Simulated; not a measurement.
# Sn6Hf8P, PBE: a self-consistent calculation at fixed positions

Program: an electronic-structure code (development build), plane waves with its own PAW datasets. The cell is a crystal's, with a point defect. It was generated, and needn't be a real material.

## Input

Lengths are in Å, energies in eV and positions fractional. Keys for the starting density, mixing and convergence are left out.

```yaml
crystal:
  lattice:
    - [-4.680801, 4.308864, 4.350036]
    - [4.438187, -4.541995, 4.340554]
    - [4.646256, 4.507451, -4.583167]
  atoms:
    - { symbol: Sn, position: [0.234788, 0.631824, 0.390386] }
    - { symbol: Sn, position: [0.391332, 0.252336, 0.629014] }
    - { symbol: Sn, position: [0.733887, 0.869997, 0.148027] }
    - { symbol: Sn, position: [0.137957, 0.790943, 0.89663] }
    - { symbol: Sn, position: [0.635105, 0.392792, 0.270246] }
    - { symbol: Sn, position: [0.899697, 0.164948, 0.785866] }
    - { symbol: Hf, position: [0.186012, 0.167611, 0.177822] }
    - { symbol: Hf, position: [0.830939, 0.495671, 0.996013] }
    - { symbol: Hf, position: [0.501019, 0.980522, 0.363794] }
    - { symbol: Hf, position: [0.96727, 0.823711, 0.467401] }
    - { symbol: Hf, position: [0.355552, 0.519832, 0.985936] }
    - { symbol: Hf, position: [0.671562, 0.67875, 0.666622] }
    - { symbol: Hf, position: [0.023048, 0.378685, 0.521479] }
    - { symbol: Hf, position: [0.479376, 0.03669, 0.872421] }
    - { symbol: P, position: [0.907805, 0.306317, 0.145798] }
kpoints:
  mp_grid: { grid: [3, 3, 3], shift: [0.5, 0.0, 0.0] }
magnetization:
  spin_polarized: false
scf:
  occupations: { method: fermi_dirac }
  lower_state_search: "off"
hamiltonian:
  pseudopotentials: { kind: paw }
  xc: pbe
total_charge: -1
basis:
  ecutwfc: 420
```

## Result

- Free energy: -162655.9528 eV per cell, -10843.7302 eV per atom (its zero depends on the PAW datasets)
- Energy extrapolated to zero smearing: -162655.7888 eV per cell
- Valence electrons: 298
- k-points at the start of the run: 14
- Spin: not polarised

Electrons near each atom are the smooth valence density's integral over a sphere (radii in Å: Sn 1.40, Hf 1.40, P 1.39). The spheres may overlap, only waves up to 11 Å⁻¹ are summed, and the values aren't ionic charges.

| Atom | Electrons |
|---|---|
| Sn 1 | 12.69 |
| Sn 2 | 12.48 |
| Sn 3 | 12.55 |
| Sn 4 | 12.52 |
| Sn 5 | 12.57 |
| Sn 6 | 12.46 |
| Hf 7 | 23.94 |
| Hf 8 | 24.24 |
| Hf 9 | 23.86 |
| Hf 10 | 23.97 |
| Hf 11 | 23.97 |
| Hf 12 | 23.81 |
| Hf 13 | 23.99 |
| Hf 14 | 24.01 |
| P 15 | 5.42 |

Long-wave Fourier components of the smooth valence density, as its integral over the cell times exp(-iG·r), in electrons:

| h k l | d, Å | Re | Im |
|---|---|---|---|
| 1 0 -1 | 6.449 | -7.87 | 1.35 |
| 0 1 -1 | 6.351 | -3.48 | -4.26 |
| 1 -1 0 | 6.351 | -3.01 | -7.38 |
| 0 0 1 | 6.288 | 2.91 | -5.25 |
| 0 1 0 | 6.104 | -7.26 | 0.97 |
| 1 0 0 | 6.020 | -1.96 | 1.09 |
| 1 -1 -1 | 4.537 | -2.04 | -4.40 |
| 1 -1 1 | 4.403 | -2.10 | -6.67 |
| 1 1 -1 | 4.336 | 17.2 | -15.4 |
| 1 0 -2 | 3.751 | 19.1 | 7.87 |
| 1 1 -2 | 3.704 | 35.0 | 4.05 |
| 2 -1 -1 | 3.704 | 39.3 | -12.6 |
| 0 1 -2 | 3.693 | -25.8 | -9.27 |
| 1 -2 1 | 3.649 | 43.8 | -4.51 |

This state isn't known to be the ground state.
